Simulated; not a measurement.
# BaSi2O5Cu, r2SCAN: a self-consistent calculation at fixed positions

Program: an electronic-structure code (development build), plane waves with its own PAW datasets. The cell is a known structure type with other elements put in, at an estimated volume. It was generated, and needn't be a real material.

## Input

Lengths are in Å, energies in eV and positions fractional. Keys for the starting density, mixing and convergence are left out.

```yaml
crystal:
  lattice:
    - [3.476485, 4.913182, 0.0]
    - [3.476485, -4.913182, 0.0]
    - [0.455379, 0.0, -4.233131]
  atoms:
    - { symbol: Ba, position: [0.0, 0.0, 0.0] }
    - { symbol: Si, position: [0.4879, 0.8705, 0.6] }
    - { symbol: Si, position: [0.1295, 0.5121, 0.4] }
    - { symbol: O, position: [0.238, 0.762, 0.5] }
    - { symbol: O, position: [0.5411, 0.0853, 0.757] }
    - { symbol: O, position: [0.9147, 0.4589, 0.243] }
    - { symbol: O, position: [0.6666, 0.7608, 0.535] }
    - { symbol: O, position: [0.2392, 0.3334, 0.465] }
    - { symbol: Cu, position: [0.5898, 0.4102, 0.5] }
kpoints:
  mp_grid: { grid: [3, 3, 4], shift: [0.0, 0.0, 0.5] }
magnetization:
  spin_polarized: false
scf:
  occupations: { method: fermi_dirac, width: 0.0219 }
  lower_state_search: "off"
hamiltonian:
  pseudopotentials: { kind: paw }
  xc: r2scan
basis:
  ecutwfc: 500
```

## Result

- Free energy: -16719.5104 eV per cell, -1857.7234 eV per atom (its zero depends on the PAW datasets)
- Energy extrapolated to zero smearing: -16719.5104 eV per cell
- Valence electrons: 67
- k-points at the start of the run: 12
- Spin: not polarised

Electrons near each atom are the smooth valence density's integral over a sphere (radii in Å: Ba 1.40, Si 1.40, O 0.95, Cu 1.40). The spheres may overlap, only waves up to 11 Å⁻¹ are summed, and the values aren't ionic charges.

| Atom | Electrons |
|---|---|
| Ba 1 | 7.27 |
| Si 2 | 8.52 |
| Si 3 | 8.52 |
| O 4 | 6.14 |
| O 5 | 5.95 |
| O 6 | 5.95 |
| O 7 | 5.96 |
| O 8 | 5.96 |
| Cu 9 | 18.62 |

Long-wave Fourier components of the smooth valence density, as its integral over the cell times exp(-iG·r), in electrons:

| h k l | d, Å | Re | Im |
|---|---|---|---|
| 0 1 0 | 5.654 | -11.3 | -5.32 |
| 1 0 0 | 5.654 | -11.3 | 5.32 |
| 1 -1 0 | 4.913 | 3.30 | -10.0 |
| 0 0 1 | 4.233 | -29.0 | 0.00 |
| 0 1 1 | 3.541 | 18.3 | 12.9 |
| 1 0 1 | 3.541 | 18.3 | -12.9 |
| 1 1 0 | 3.457 | 7.11 | 0.00 |
| 0 1 -1 | 3.255 | 19.7 | -8.70 |
| 1 0 -1 | 3.255 | 19.7 | 8.70 |
| 1 -1 1 | 3.207 | -4.80 | 7.75 |
| 1 -1 -1 | 3.207 | -4.80 | 7.75 |
| 1 -2 0 | 2.960 | 4.89 | 14.3 |
| 2 -1 0 | 2.960 | 4.89 | 14.3 |
| 1 1 1 | 2.830 | -12.0 | 0.00 |

This state isn't known to be the ground state.
